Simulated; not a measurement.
# Sm5ZrCo6, PBE: a self-consistent calculation at fixed positions

Program: an electronic-structure code (development build), plane waves with its own PAW datasets. The cell is a crystal's, with a point defect. It was generated, and needn't be a real material.

## Input

Lengths are in Å, energies in eV and positions fractional. Keys for the starting density, mixing and convergence are left out.

```yaml
crystal:
  lattice:
    - [2.909118, 4.930684, -0.126327]
    - [-2.734125, 4.829652, -0.073519]
    - [-0.081471, -0.178008, 8.443639]
  atoms:
    - { symbol: Sm, position: [0.336055, 0.332974, 0.999048] }
    - { symbol: Sm, position: [0.66455, 0.669296, 0.005679] }
    - { symbol: Sm, position: [0.013574, 0.984819, 0.341701] }
    - { symbol: Zr, position: [0.001243, 0.995872, 0.006279] }
    - { symbol: Co, position: [0.503278, 0.493784, 0.256192] }
    - { symbol: Co, position: [0.498602, 0.00388, 0.2497] }
    - { symbol: Co, position: [0.000678, 0.494833, 0.251591] }
    - { symbol: Co, position: [0.005509, 0.494716, 0.756489] }
    - { symbol: Co, position: [0.485391, 0.010123, 0.753348] }
    - { symbol: Co, position: [0.50445, 0.50125, 0.751082] }
    - { symbol: Sm, position: [0.341189, 0.327071, 0.496535] }
    - { symbol: Sm, position: [0.658949, 0.682762, 0.497107] }
kpoints:
  mp_grid: { grid: [4, 4, 2], shift: [0.5, 0.5, 0.0] }
magnetization:
  spin_polarized: false
scf:
  occupations: { method: fermi_dirac }
  lower_state_search: "off"
hamiltonian:
  pseudopotentials: { kind: paw }
  xc: pbe
basis:
  ecutwfc: 420
```

## Result

- Free energy: -76138.7553 eV per cell, -6344.8963 eV per atom (its zero depends on the PAW datasets)
- Energy extrapolated to zero smearing: -76137.0982 eV per cell
- Valence electrons: 194
- k-points at the start of the run: 16
- Spin: not polarised

Electrons near each atom are the smooth valence density's integral over a sphere (radii in Å: Sm 1.40, Zr 1.40, Co 1.39). The spheres may overlap, only waves up to 11 Å⁻¹ are summed, and the values aren't ionic charges.

| Atom | Electrons |
|---|---|
| Sm 1 | 14.17 |
| Sm 2 | 14.13 |
| Sm 3 | 13.85 |
| Zr 4 | 9.92 |
| Co 5 | 16.76 |
| Co 6 | 16.81 |
| Co 7 | 16.72 |
| Co 8 | 16.48 |
| Co 9 | 16.59 |
| Co 10 | 16.51 |
| Sm 11 | 14.13 |
| Sm 12 | 14.09 |

Long-wave Fourier components of the smooth valence density, as its integral over the cell times exp(-iG·r), in electrons:

| h k l | d, Å | Re | Im |
|---|---|---|---|
| 0 0 1 | 8.437 | 3.25 | -13.7 |
| 1 0 0 | 4.958 | -35.0 | -2.48 |
| 1 1 0 | 4.875 | -33.9 | -0.05 |
| 0 1 0 | 4.809 | -31.8 | -0.97 |
| 1 0 -1 | 4.345 | 2.17 | 9.87 |
| 1 1 -1 | 4.298 | 0.51 | 9.27 |
| 0 0 2 | 4.219 | -38.3 | 13.3 |
| 1 0 1 | 4.208 | 4.28 | -8.84 |
| 0 1 -1 | 4.187 | -0.15 | 8.73 |
| 0 1 1 | 4.169 | 2.25 | -9.93 |
| 1 1 1 | 4.148 | 1.89 | -9.41 |
| 1 0 -2 | 3.273 | 7.42 | -5.95 |
| 1 1 -2 | 3.257 | 10.6 | -5.94 |
| 0 1 -2 | 3.179 | 11.2 | -3.13 |

This state isn't known to be the ground state.
